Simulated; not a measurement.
# COH4, PBE: a self-consistent calculation at fixed positions

Program: an electronic-structure code (development build), plane waves with its own PAW datasets. The system is an isolated atom, molecule or cluster in a periodic box.

## Input

Lengths are in Å, energies in eV and positions fractional. Keys for the starting density, mixing and convergence are left out.

```yaml
crystal:
  lattice:
    - [9.545685, 0.0, 0.0]
    - [0.0, 9.751062, 0.0]
    - [0.0, 0.0, 9.640496]
  atoms:
    - { symbol: C, position: [0.490754904, 0.508381599, 0.534174647] }
    - { symbol: O, position: [0.398007812, 0.485859718, 0.418870748] }
    - { symbol: H, position: [0.487149885, 0.431674136, 0.605906461] }
    - { symbol: H, position: [0.601992188, 0.524392679, 0.496090405] }
    - { symbol: H, position: [0.460712897, 0.610375054, 0.586637681] }
    - { symbol: H, position: [0.421643019, 0.389624946, 0.394093539] }
kpoints:
  mp_grid: { grid: [1, 1, 1], shift: [0.0, 0.0, 0.0] }
magnetization:
  spin_polarized: false
scf:
  occupations: { method: fermi_dirac, width: 0.0928 }
  lower_state_search: "off"
hamiltonian:
  pseudopotentials: { kind: paw }
  xc: pbe
basis:
  ecutwfc: 420
```

## Result

- Free energy: -881.6689 eV per cell, -146.9448 eV per atom (its zero depends on the PAW datasets)
- Energy extrapolated to zero smearing: -881.6689 eV per cell
- Valence electrons: 14
- k-points at the start of the run: 1
- Spin: not polarised

Electrons near each atom are the smooth valence density's integral over a sphere (radii in Å: C 1.06, O 0.95, H 0.66). The spheres may overlap, only waves up to 11 Å⁻¹ are summed, and the values aren't ionic charges.

| Atom | Electrons |
|---|---|
| C 1 | 4.69 |
| O 2 | 5.91 |
| H 3 | 0.98 |
| H 4 | 0.84 |
| H 5 | 0.81 |
| H 6 | 1.00 |

Long-wave Fourier components of the smooth valence density, as its integral over the cell times exp(-iG·r), in electrons:

| h k l | d, Å | Re | Im |
|---|---|---|---|
| 0 1 0 | 9.751 | -13.0 | -0.44 |
| 0 0 1 | 9.640 | -12.0 | -1.63 |
| 1 0 0 | 9.546 | -11.8 | -3.98 |
| 0 1 1 | 6.856 | 10.6 | 1.93 |
| 0 1 -1 | 6.856 | 11.8 | -1.34 |
| 1 1 0 | 6.821 | 10.4 | 4.01 |
| 1 -1 0 | 6.821 | 11.4 | 3.40 |
| 1 0 1 | 6.783 | 8.45 | 4.21 |
| 1 0 -1 | 6.783 | 11.9 | 2.29 |
| 1 1 1 | 5.568 | -6.87 | -3.91 |
| 1 1 -1 | 5.568 | -11.2 | -2.54 |
| 1 -1 1 | 5.568 | -8.68 | -4.16 |
| 1 -1 -1 | 5.568 | -11.0 | -1.54 |
| 0 2 0 | 4.875 | 10.3 | 0.83 |

This state isn't known to be the ground state.
